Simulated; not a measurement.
# Ga9Cs3, r2SCAN: a self-consistent calculation at fixed positions

Program: an electronic-structure code (development build), plane waves with its own PAW datasets. The cell is a known structure type with other elements put in, at an estimated volume. It was generated, and needn't be a real material.

## Input

Lengths are in Å, energies in eV and positions fractional. Keys for the starting density, mixing and convergence are left out.

```yaml
crystal:
  lattice:
    - [0.0, 6.421524, 0.0]
    - [6.421524, 0.0, 0.0]
    - [3.210762, 3.210762, -7.568663]
  atoms:
    - { symbol: Ga, position: [0.3931, 0.6985, 0.2138] }
    - { symbol: Ga, position: [0.3015, 0.6069, 0.7862] }
    - { symbol: Ga, position: [0.3931, 0.0877, 0.2138] }
    - { symbol: Ga, position: [0.9123, 0.6069, 0.7862] }
    - { symbol: Ga, position: [0.2217, 0.428, 0.5566] }
    - { symbol: Ga, position: [0.572, 0.7783, 0.4434] }
    - { symbol: Ga, position: [0.2217, 0.0154, 0.5566] }
    - { symbol: Ga, position: [0.9846, 0.7783, 0.4434] }
    - { symbol: Cs, position: [0.8725, 0.3725, 0.255] }
    - { symbol: Cs, position: [0.6275, 0.1275, 0.745] }
    - { symbol: Cs, position: [0.0, 0.0, 0.0] }
    - { symbol: Ga, position: [0.5, 0.5, 0.0] }
kpoints:
  mp_grid: { grid: [3, 3, 3], shift: [0.0, 0.0, 0.5] }
magnetization:
  spin_polarized: false
scf:
  occupations: { method: fermi_dirac, width: 0.0195 }
  lower_state_search: "off"
hamiltonian:
  pseudopotentials: { kind: paw }
  xc: r2scan
basis:
  ecutwfc: 500
```

## Result

- Free energy: -51172.7037 eV per cell, -4264.3920 eV per atom (its zero depends on the PAW datasets)
- Energy extrapolated to zero smearing: -51172.7037 eV per cell
- Valence electrons: 144
- k-points at the start of the run: 6
- Spin: not polarised

Electrons near each atom are the smooth valence density's integral over a sphere (radii in Å: Ga 1.40, Cs 1.40). The spheres may overlap, only waves up to 11 Å⁻¹ are summed, and the values aren't ionic charges.

| Atom | Electrons |
|---|---|
| Ga 1 | 12.04 |
| Ga 2 | 12.04 |
| Ga 3 | 12.04 |
| Ga 4 | 12.04 |
| Ga 5 | 11.93 |
| Ga 6 | 11.93 |
| Ga 7 | 11.93 |
| Ga 8 | 11.93 |
| Cs 9 | 6.75 |
| Cs 10 | 6.75 |
| Cs 11 | 6.72 |
| Ga 12 | 12.08 |

Long-wave Fourier components of the smooth valence density, as its integral over the cell times exp(-iG·r), in electrons:

| h k l | d, Å | Re | Im |
|---|---|---|---|
| 0 0 1 | 7.569 | -15.5 | 0.00 |
| 0 1 0 | 5.912 | -12.0 | 26.9 |
| 0 1 1 | 5.912 | -12.0 | -26.9 |
| 1 0 0 | 5.912 | -12.0 | -26.9 |
| 1 0 1 | 5.912 | -12.0 | 26.9 |
| 1 1 1 | 4.541 | 2.58 | 0.00 |
| 1 -1 0 | 4.541 | 2.58 | 0.00 |
| 0 1 2 | 3.967 | -13.4 | -6.06 |
| 0 1 -1 | 3.967 | -13.4 | 6.06 |
| 1 0 2 | 3.967 | -13.4 | 6.06 |
| 1 0 -1 | 3.967 | -13.4 | -6.06 |
| 1 1 0 | 3.894 | 1.31 | 0.00 |
| 1 1 2 | 3.894 | 1.31 | 0.00 |
| 1 -1 1 | 3.894 | 1.31 | 0.00 |

This state isn't known to be the ground state.
